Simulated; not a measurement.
# Rh3Ta, a composed functional: a self-consistent calculation at fixed positions

Program: an electronic-structure code (development build), plane waves with its own PAW datasets. The cell matches entry 1537859 of the Crystallography Open Database, at 0.976 times its volume per atom.

## Input

Lengths are in Å, energies in eV and positions fractional. Keys for the starting density, mixing and convergence are left out.

```yaml
crystal:
  lattice:
    - [3.828379, 0.0, 0.0]
    - [0.0, 3.828379, 0.0]
    - [0.0, 0.0, 3.828379]
  atoms:
    - { symbol: Rh, position: [0.0, 0.5, 0.5] }
    - { symbol: Rh, position: [0.5, 0.0, 0.5] }
    - { symbol: Rh, position: [0.5, 0.5, 0.0] }
    - { symbol: Ta, position: [0.0, 0.0, 0.0] }
kpoints:
  mp_grid: { grid: [3, 3, 3], shift: [0, 0, 0] }
magnetization:
  spin_polarized: false
scf:
  occupations: { method: fermi_dirac }
hamiltonian:
  pseudopotentials: { kind: paw }
  xc: { preset: r2scan0, exx: 0.239 }
basis:
  ecutwfc: 500
```

## Result

The hybrid ran on the mesh above. Its free energy and density were then corrected to a 5×5×5 mesh, by adding the change that an r2SCAN run showed between the two meshes.

- Free energy: -29184.3357 eV per cell, -7296.0839 eV per atom (its zero depends on the PAW datasets)
- Valence electrons: 64
- k-points at the start of the run: 4
- Spin: not polarised

Electrons near each atom are the smooth valence density's integral over a sphere (radii in Å: Rh 1.40, Ta 1.40). The spheres may overlap, only waves up to 11 Å⁻¹ are summed, and the values aren't ionic charges.

| Atom | Electrons |
|---|---|
| Rh 1 | 16.66 |
| Rh 2 | 16.66 |
| Rh 3 | 16.66 |
| Ta 4 | 11.26 |

Long-wave Fourier components of the smooth valence density, as its integral over the cell times exp(-iG·r), in electrons:

| h k l | d, Å | Re | Im |
|---|---|---|---|
| 0 0 1 | 3.828 | -4.46 | 0.00 |
| 0 1 0 | 3.828 | -4.46 | 0.00 |
| 1 0 0 | 3.828 | -4.46 | 0.00 |
| 0 1 1 | 2.707 | -4.10 | 0.00 |
| 0 1 -1 | 2.707 | -4.10 | 0.00 |
| 1 0 1 | 2.707 | -4.10 | 0.00 |
| 1 0 -1 | 2.707 | -4.10 | 0.00 |
| 1 1 0 | 2.707 | -4.10 | 0.00 |
| 1 -1 0 | 2.707 | -4.10 | 0.00 |
| 1 1 1 | 2.210 | 27.0 | 0.00 |
| 1 1 -1 | 2.210 | 27.0 | 0.00 |
| 1 -1 1 | 2.210 | 27.0 | 0.00 |
| 1 -1 -1 | 2.210 | 27.0 | 0.00 |
| 0 0 2 | 1.914 | 21.6 | 0.00 |

This state isn't known to be the ground state.
